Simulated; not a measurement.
# Cu6S4K2, PBE: a self-consistent calculation at fixed positions

Program: an electronic-structure code (development build), plane waves with its own PAW datasets. The cell is a slab in vacuum. It was generated, and needn't be a real material.

## Input

Lengths are in Å, energies in eV and positions fractional. Keys for the starting density, mixing and convergence are left out.

```yaml
crystal:
  lattice:
    - [7.555384, 0.0, 0.0]
    - [-3.649293, 7.978773, 0.0]
    - [0.0, 0.0, 14.494665]
  atoms:
    - { symbol: Cu, position: [0.677021, 0.562692, 0.058277] }
    - { symbol: Cu, position: [0.123946, 0.273922, 0.228363] }
    - { symbol: S, position: [0.691565, 0.303294, 0.023915] }
    - { symbol: S, position: [0.289233, 0.678232, 0.01387] }
    - { symbol: Cu, position: [0.813729, 0.460543, 0.211539] }
    - { symbol: Cu, position: [0.996308, 0.379581, 0.079687] }
    - { symbol: K, position: [0.111467, 0.863057, 0.16495] }
    - { symbol: K, position: [0.692736, 0.978809, 0.122487] }
    - { symbol: Cu, position: [0.468584, 0.28063, 0.131721] }
    - { symbol: Cu, position: [0.352547, 0.556167, 0.158523] }
    - { symbol: S, position: [0.665362, 0.64936, 0.212358] }
    - { symbol: S, position: [0.136376, 0.193841, 0.070268] }
kpoints:
  mp_grid: { grid: [3, 3, 1], shift: [0.0, 0.5, 0.0] }
magnetization:
  spin_polarized: false
scf:
  occupations: { method: fermi_dirac }
  lower_state_search: "off"
hamiltonian:
  pseudopotentials: { kind: paw }
  xc: pbe
basis:
  ecutwfc: 420
```

## Result

- Free energy: -46433.4009 eV per cell, -3869.4501 eV per atom (its zero depends on the PAW datasets)
- Energy extrapolated to zero smearing: -46433.2770 eV per cell
- Valence electrons: 156
- k-points at the start of the run: 5
- Spin: not polarised

Electrons near each atom are the smooth valence density's integral over a sphere (radii in Å: Cu 1.40, S 1.32, K 1.40). The spheres may overlap, only waves up to 11 Å⁻¹ are summed, and the values aren't ionic charges.

| Atom | Electrons |
|---|---|
| Cu 1 | 18.31 |
| Cu 2 | 18.18 |
| S 3 | 5.30 |
| S 4 | 5.04 |
| Cu 5 | 18.22 |
| Cu 6 | 18.51 |
| K 7 | 7.83 |
| K 8 | 7.84 |
| Cu 9 | 18.42 |
| Cu 10 | 18.35 |
| S 11 | 5.30 |
| S 12 | 5.24 |

Long-wave Fourier components of the smooth valence density, as the integral over the cell of the density times exp(-iG·r), in electrons:

| h k l | d, Å | Re | Im |
|---|---|---|---|
| 0 0 1 | 14.495 | 92.8 | -105 |
| 0 1 0 | 7.979 | -63.4 | -33.2 |
| 0 0 2 | 7.247 | -13.6 | -98.4 |
| 0 1 1 | 6.990 | -63.4 | 25.2 |
| 0 1 -1 | 6.990 | -12.3 | -57.8 |
| 1 0 0 | 6.871 | 2.11 | 5.07 |
| 1 -1 0 | 6.786 | 12.2 | 2.20 |
| 1 0 1 | 6.209 | -6.86 | 2.23 |
| 1 0 -1 | 6.209 | -4.24 | 11.9 |
| 1 -1 1 | 6.146 | 6.43 | -13.3 |
| 1 -1 -1 | 6.146 | 0.61 | 11.7 |
| 0 1 2 | 5.365 | -16.4 | 46.3 |
| 0 1 -2 | 5.365 | 23.9 | -28.5 |
| 1 0 2 | 4.986 | -8.76 | 18.7 |

This state isn't known to be the ground state.
